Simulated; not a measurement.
# B4Be8O12F4, PBE: a self-consistent calculation at fixed positions

Program: an electronic-structure code (development build), plane waves with its own PAW datasets. The cell is a slab in vacuum. It was generated, and needn't be a real material.

## Input

Lengths are in Å, energies in eV and positions fractional. Keys for the starting density, mixing and convergence are left out.

```yaml
crystal:
  lattice:
    - [4.390646, 0.0, 0.0]
    - [-2.178102, 3.849095, 0.0]
    - [0.0, 0.0, 31.67094806]
  atoms:
    - { symbol: B, position: [0.683818, 0.286287, 0.28421363] }
    - { symbol: B, position: [0.393379, 0.66825, 0.53980081] }
    - { symbol: B, position: [0.049302, 0.993212, 0.41307462] }
    - { symbol: B, position: [0.749444, 0.363464, 0.66758671] }
    - { symbol: Be, position: [0.363888, 0.638155, 0.29938879] }
    - { symbol: Be, position: [0.07746, 0.006117, 0.55420501] }
    - { symbol: Be, position: [0.036989, 0.976158, 0.26838477] }
    - { symbol: Be, position: [0.721352, 0.344362, 0.52312257] }
    - { symbol: Be, position: [0.396545, 0.652715, 0.39623589] }
    - { symbol: Be, position: [0.080883, 0.020261, 0.65337818] }
    - { symbol: Be, position: [0.721183, 0.322911, 0.42740774] }
    - { symbol: Be, position: [0.429923, 0.700569, 0.68253175] }
    - { symbol: O, position: [0.004788, 0.299958, 0.28505495] }
    - { symbol: O, position: [0.717393, 0.682426, 0.5399723] }
    - { symbol: O, position: [0.701369, 0.611198, 0.2863968] }
    - { symbol: O, position: [0.409083, 0.986403, 0.53816655] }
    - { symbol: O, position: [0.4005, 0.997975, 0.28515022] }
    - { symbol: O, position: [0.106026, 0.350595, 0.5405747] }
    - { symbol: O, position: [0.750063, 0.997977, 0.41121831] }
    - { symbol: O, position: [0.432649, 0.342716, 0.66823675] }
    - { symbol: O, position: [0.056024, 0.683685, 0.41087973] }
    - { symbol: O, position: [0.743561, 0.040798, 0.66820524] }
    - { symbol: O, position: [0.356562, 0.290673, 0.41210286] }
    - { symbol: O, position: [0.052933, 0.654406, 0.66693081] }
    - { symbol: F, position: [0.363797, 0.654095, 0.3460993] }
    - { symbol: F, position: [0.066121, 0.012134, 0.60560284] }
    - { symbol: F, position: [0.73388, 0.334819, 0.47663559] }
    - { symbol: F, position: [0.442094, 0.697527, 0.73161523] }
kpoints:
  mp_grid: { grid: [5, 5, 1], shift: [0.5, 0.5, 0.0] }
magnetization:
  spin_polarized: false
scf:
  occupations: { method: fermi_dirac, width: 0.0202 }
  lower_state_search: "off"
hamiltonian:
  pseudopotentials: { kind: paw }
  xc: pbe
efield:
  axis: 3
  dipole_correction: true
basis:
  ecutwfc: 420
```

## Result

- Free energy: -11440.3909 eV per cell, -408.5854 eV per atom (its zero depends on the PAW datasets)
- Energy extrapolated to zero smearing: -11440.3793 eV per cell
- Valence electrons: 128
- k-points at the start of the run: 13
- Spin: not polarised

Electrons near each atom are the smooth valence density's integral over a sphere (radii in Å: B 1.15, Be 1.31, O 0.95, F 0.96). The spheres may overlap, only waves up to 11 Å⁻¹ are summed, and the values aren't ionic charges.

| Atom | Electrons |
|---|---|
| B 1 | 5.71 |
| B 2 | 5.38 |
| B 3 | 5.67 |
| B 4 | 5.54 |
| Be 5 | 5.58 |
| Be 6 | 5.22 |
| Be 7 | 3.61 |
| Be 8 | 5.24 |
| Be 9 | 4.73 |
| Be 10 | 5.42 |
| Be 11 | 5.00 |
| Be 12 | 5.15 |
| O 13 | 6.01 |
| O 14 | 6.02 |
| O 15 | 5.97 |
| O 16 | 6.04 |
| O 17 | 6.10 |
| O 18 | 6.02 |
| O 19 | 6.06 |
| O 20 | 6.03 |
| O 21 | 6.00 |
| O 22 | 6.00 |
| O 23 | 6.05 |
| O 24 | 6.04 |
| F 25 | 6.85 |
| F 26 | 6.83 |
| F 27 | 6.86 |
| F 28 | 6.62 |

Long-wave Fourier components of the smooth valence density, as the integral over the cell of the density times exp(-iG·r), in electrons:

| h k l | d, Å | Re | Im |
|---|---|---|---|
| 0 0 1 | 31.671 | -80.0 | -5.07 |
| 0 0 2 | 15.835 | -3.20 | -0.13 |
| 0 0 3 | 10.557 | 28.6 | 5.80 |
| 0 0 4 | 7.918 | 2.90 | 0.57 |
| 0 0 5 | 6.334 | -20.5 | -8.74 |
| 0 0 6 | 5.279 | -2.25 | -2.62 |
| 0 0 7 | 4.524 | 24.1 | 31.2 |
| 0 0 8 | 3.959 | -15.7 | -46.2 |
| 0 1 0 | 3.849 | -2.12 | 2.35 |
| 1 0 0 | 3.821 | -5.36 | -0.93 |
| 0 1 1 | 3.821 | -3.57 | 5.20 |
| 0 1 -1 | 3.821 | 2.69 | -0.99 |
| 1 -1 0 | 3.807 | -2.08 | 5.10 |
| 1 0 1 | 3.794 | 0.42 | -0.30 |

This state isn't known to be the ground state.
